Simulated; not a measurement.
# Sb2Na2Ti2O, r2SCAN +U: a self-consistent calculation at fixed positions

Program: an electronic-structure code (development build), plane waves with its own PAW datasets. The cell matches entry 1521710 of the Crystallography Open Database, at 1.028 times its volume per atom.

## Input

Lengths are in Å, energies in eV and positions fractional. Keys for the starting density, mixing and convergence are left out.

```yaml
crystal:
  lattice:
    - [-2.0957305, 2.0957305, 8.35643926]
    - [2.0957305, -2.0957305, 8.35643926]
    - [2.0957305, 2.0957305, -8.35643926]
  atoms:
    - { symbol: Sb, position: [0.12149, 0.12149, 0.0] }
    - { symbol: Sb, position: [0.87851, 0.87851, 0.0] }
    - { symbol: Na, position: [0.3188, 0.3188, 0.0] }
    - { symbol: Na, position: [0.6812, 0.6812, 0.0] }
    - { symbol: Ti, position: [0.5, 0.0, 0.5] }
    - { symbol: Ti, position: [0.0, 0.5, 0.5] }
    - { symbol: O, position: [0.5, 0.5, 0.0] }
kpoints:
  mp_grid: { grid: [5, 5, 6], shift: [0.5, 0.5, 0.0] }
magnetization:
  spin_polarized: true
scf:
  occupations: { method: fermi_dirac, width: 0.0134 }
hamiltonian:
  pseudopotentials: { kind: paw }
  xc: r2scan
  hubbard:
    projectors: all-electron-ortho-atomic
    sites: [{ species: Ti, l: d, u_eff: 3.41 }]
basis:
  ecutwfc: 500
```

## Result

- Free energy: -21553.9505 eV per cell, -3079.1358 eV per atom (its zero depends on the PAW datasets)
- Energy extrapolated to zero smearing: -21553.9504 eV per cell
- Valence electrons: 78
- k-points at the start of the run: 48
- Spin: collinear
- Total spin moment of the cell: about 2.0 μB

Electrons near each atom are the smooth valence density's integral over a sphere (radii in Å: Sb 1.40, Na 1.40, Ti 1.40, O 0.95). The spheres may overlap, only waves up to 11 Å⁻¹ are summed, and the values aren't ionic charges. The spin moments are the program's own, from other spheres that don't overlap.

| Atom | Electrons | Spin moment, μB |
|---|---|---|
| Sb 1 | 13.32 | -0.15 |
| Sb 2 | 13.32 | -0.15 |
| Na 3 | 8.27 | -0.01 |
| Na 4 | 8.27 | -0.01 |
| Ti 5 | 10.90 | 0.86 |
| Ti 6 | 10.90 | 0.86 |
| O 7 | 5.78 | -0.08 |

Long-wave Fourier components of the smooth valence density, as its integral over the cell times exp(-iG·r), in electrons:

| h k l | d, Å | Re | Im |
|---|---|---|---|
| 1 1 -1 | 8.356 | 18.1 | 0.00 |
| 2 2 -2 | 4.178 | -1.82 | 0.00 |
| 0 1 0 | 4.066 | 4.76 | 0.00 |
| 0 1 -1 | 4.066 | 4.76 | 0.00 |
| 1 0 0 | 4.066 | 4.76 | 0.00 |
| 1 0 -1 | 4.066 | 4.76 | 0.00 |
| 1 2 -2 | 3.349 | -4.20 | 0.00 |
| 1 2 -1 | 3.349 | -4.20 | 0.00 |
| 2 1 -2 | 3.349 | -4.20 | 0.00 |
| 2 1 -1 | 3.349 | -4.20 | 0.00 |
| 0 0 1 | 2.964 | 21.0 | 0.00 |
| 1 -1 0 | 2.964 | 21.0 | 0.00 |
| 0 2 -1 | 2.793 | -17.0 | 0.00 |
| 1 1 0 | 2.793 | -17.0 | 0.00 |

This state isn't known to be the ground state.
